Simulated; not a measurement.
# AsCe, a composed functional: a self-consistent calculation at fixed positions

Program: an electronic-structure code (development build), plane waves with its own PAW datasets. The cell is a known structure type with other elements put in, then strained and with its atoms displaced. It was generated, and needn't be a real material.

## Input

Lengths are in Å, energies in eV and positions fractional. Keys for the starting density, mixing and convergence are left out.

```yaml
crystal:
  lattice:
    - [0.042499, 3.11331, 3.151608]
    - [3.101371, 0.057996, 3.13611]
    - [3.133652, 3.130093, 0.025716]
  atoms:
    - { symbol: As, position: [0.074585, 0.925951, 0.994371] }
    - { symbol: Ce, position: [0.461086, 0.512168, 0.566543] }
kpoints:
  mp_grid: { grid: [5, 5, 5], shift: [0.5, 0.5, 0.0] }
magnetization:
  spin_polarized: false
scf:
  occupations: { method: gaussian, width: 0.1432 }
  lower_state_search: "off"
hamiltonian:
  pseudopotentials: { kind: paw }
  xc: { exchange: b88, correlation: pbe }
basis:
  ecutwfc: 420
```

## Result

- Free energy: -11469.6867 eV per cell, -5734.8433 eV per atom (its zero depends on the PAW datasets)
- Energy extrapolated to zero smearing: -11469.6339 eV per cell
- Valence electrons: 27
- k-points at the start of the run: 63
- Spin: not polarised

Electrons near each atom are the smooth valence density's integral over a sphere (radii in Å: As 1.40, Ce 1.40). The spheres may overlap, only waves up to 11 Å⁻¹ are summed, and the values aren't ionic charges.

| Atom | Electrons |
|---|---|
| As 1 | 14.20 |
| Ce 2 | 9.31 |

Long-wave Fourier components of the smooth valence density, as its integral over the cell times exp(-iG·r), in electrons:

| h k l | d, Å | Re | Im |
|---|---|---|---|
| 1 1 1 | 3.636 | 5.54 | 1.88 |
| 0 0 1 | 3.596 | 5.87 | 2.84 |
| 1 0 0 | 3.570 | 4.33 | -6.55 |
| 0 1 0 | 3.546 | 4.20 | 5.51 |
| 1 1 0 | 3.131 | 15.2 | 0.78 |
| 0 1 1 | 3.096 | 13.2 | 2.72 |
| 1 0 1 | 3.092 | 14.1 | -5.17 |
| 2 1 1 | 2.215 | 9.45 | -3.35 |
| 1 1 2 | 2.215 | 9.58 | -0.87 |
| 1 2 1 | 2.205 | 8.96 | 3.01 |
| 1 0 -1 | 2.198 | 8.56 | -2.40 |
| 0 1 -1 | 2.186 | 9.15 | 3.98 |
| 1 -1 0 | 2.162 | 6.54 | -5.50 |
| 2 2 1 | 1.897 | 5.48 | 0.33 |

This state isn't known to be the ground state.
